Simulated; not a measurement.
# Mo4Te8, a composed functional: a self-consistent calculation at fixed positions

Program: an electronic-structure code (development build), plane waves with its own PAW datasets. The cell is a slab in vacuum. It was generated, and needn't be a real material.

## Input

Lengths are in Å, energies in eV and positions fractional. Keys for the starting density, mixing and convergence are left out.

```yaml
crystal:
  lattice:
    - [14.120065, 0.0, 0.0]
    - [0.009753, 3.564366, 0.0]
    - [0.0, 0.0, 21.21373321]
  atoms:
    - { symbol: Mo, position: [0.247721, 0.519123, 0.40470179] }
    - { symbol: Mo, position: [0.236823, 0.997, 0.54739455] }
    - { symbol: Mo, position: [0.747441, 0.994489, 0.45125887] }
    - { symbol: Mo, position: [0.733389, 0.512475, 0.59783719] }
    - { symbol: Te, position: [0.619864, 0.526167, 0.40795936] }
    - { symbol: Te, position: [0.613655, 0.98651, 0.5485408] }
    - { symbol: Te, position: [0.1151, 0.994124, 0.45423859] }
    - { symbol: Te, position: [0.097636, 0.495119, 0.59825963] }
    - { symbol: Te, position: [0.875397, 0.507618, 0.40068384] }
    - { symbol: Te, position: [0.864915, 0.995467, 0.55286448] }
    - { symbol: Te, position: [0.371439, 0.985878, 0.45159247] }
    - { symbol: Te, position: [0.366704, 0.514055, 0.59931616] }
kpoints:
  mp_grid: { grid: [2, 5, 1], shift: [0.0, 0.5, 0.0] }
magnetization:
  spin_polarized: false
scf:
  occupations: { method: fermi_dirac, width: 0.0511 }
  lower_state_search: "off"
hamiltonian:
  pseudopotentials: { kind: paw }
  xc: { exchange: { b88: 0.36, rpw86: 0.64 }, correlation: pbe }
efield:
  axis: 3
  dipole_correction: true
  amplitude: -0.271
basis:
  ecutwfc: 420
```

## Result

- Free energy: -76111.2547 eV per cell, -6342.6046 eV per atom (its zero depends on the PAW datasets)
- Energy extrapolated to zero smearing: -76111.1965 eV per cell
- Valence electrons: 184
- k-points at the start of the run: 6
- Spin: not polarised

Electrons near each atom are the smooth valence density's integral over a sphere (radii in Å: Mo 1.40, Te 1.40). The spheres may overlap, only waves up to 11 Å⁻¹ are summed, and the values aren't ionic charges.

| Atom | Electrons |
|---|---|
| Mo 1 | 12.48 |
| Mo 2 | 12.52 |
| Mo 3 | 12.62 |
| Mo 4 | 12.53 |
| Te 5 | 14.14 |
| Te 6 | 14.20 |
| Te 7 | 14.17 |
| Te 8 | 14.04 |
| Te 9 | 14.09 |
| Te 10 | 14.16 |
| Te 11 | 14.18 |
| Te 12 | 14.08 |

Long-wave Fourier components of the smooth valence density, as its integral over the cell times exp(-iG·r), in electrons:

| h k l | d, Å | Re | Im |
|---|---|---|---|
| 0 0 1 | 21.214 | -161 | 1.39 |
| 1 0 0 | 14.120 | 1.12 | 1.41 |
| 1 0 1 | 11.754 | 3.14 | -0.85 |
| 1 0 -1 | 11.754 | -4.47 | -1.36 |
| 0 0 2 | 10.607 | 102 | -1.64 |
| 1 0 2 | 8.481 | -4.91 | -0.41 |
| 1 0 -2 | 8.481 | 4.11 | 0.96 |
| 0 0 3 | 7.071 | -29.0 | 0.45 |
| 2 0 0 | 7.060 | -43.3 | -4.42 |
| 2 0 1 | 6.699 | 39.8 | 5.66 |
| 2 0 -1 | 6.699 | 36.5 | 3.32 |
| 1 0 3 | 6.323 | 2.31 | 2.09 |
| 1 0 -3 | 6.323 | 0.46 | -0.38 |
| 2 0 2 | 5.877 | -27.3 | -6.45 |

This state isn't known to be the ground state.
